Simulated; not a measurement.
# OBr2, r2SCAN: a self-consistent calculation at fixed positions

Program: an electronic-structure code (development build), plane waves with its own PAW datasets. The system is an isolated atom, molecule or cluster in a periodic box.

## Input

Lengths are in Å, energies in eV and positions fractional. Keys for the starting density, mixing and convergence are left out.

```yaml
crystal:
  lattice:
    - [9.469584, 0.0, 0.0]
    - [0.0, 10.991674, 0.0]
    - [0.0, 0.0, 9.402228]
  atoms:
    - { symbol: O, position: [0.435273388, 0.470772332, 0.523244307] }
    - { symbol: Br, position: [0.564726612, 0.374998219, 0.43839163] }
    - { symbol: Br, position: [0.529847247, 0.625001781, 0.56160837] }
kpoints:
  mp_grid: { grid: [1, 1, 1], shift: [0.0, 0.0, 0.0] }
magnetization:
  spin_polarized: false
scf:
  occupations: { method: fermi_dirac }
  lower_state_search: "off"
hamiltonian:
  pseudopotentials: { kind: paw }
  xc: r2scan
basis:
  ecutwfc: 500
```

## Result

- Free energy: -6150.2887 eV per cell, -2050.0962 eV per atom (its zero depends on the PAW datasets)
- Energy extrapolated to zero smearing: -6150.2885 eV per cell
- Valence electrons: 20
- k-points at the start of the run: 1
- Spin: not polarised

Electrons near each atom are the smooth valence density's integral over a sphere (radii in Å: O 0.95, Br 1.40). The spheres may overlap, only waves up to 11 Å⁻¹ are summed, and the values aren't ionic charges.

| Atom | Electrons |
|---|---|
| O 1 | 5.54 |
| Br 2 | 6.27 |
| Br 3 | 6.02 |

Long-wave Fourier components of the smooth valence density, as its integral over the cell times exp(-iG·r), in electrons:

| h k l | d, Å | Re | Im |
|---|---|---|---|
| 0 1 0 | 10.992 | -15.0 | -1.06 |
| 1 0 0 | 9.470 | -17.4 | 1.31 |
| 0 0 1 | 9.402 | -17.5 | 0.87 |
| 1 1 0 | 7.174 | 13.6 | 0.44 |
| 1 -1 0 | 7.174 | 12.6 | -0.95 |
| 0 1 1 | 7.145 | 10.3 | 0.20 |
| 0 1 -1 | 7.145 | 16.2 | 1.85 |
| 1 0 1 | 6.672 | 16.0 | -1.74 |
| 1 0 -1 | 6.672 | 14.5 | 0.02 |
| 1 1 1 | 5.704 | -9.96 | -0.73 |
| 1 1 -1 | 5.704 | -13.9 | -0.73 |
| 1 -1 1 | 5.704 | -14.4 | 2.29 |
| 1 -1 -1 | 5.704 | -8.04 | -0.96 |
| 0 2 0 | 5.496 | 5.14 | 1.88 |

This state isn't known to be the ground state.
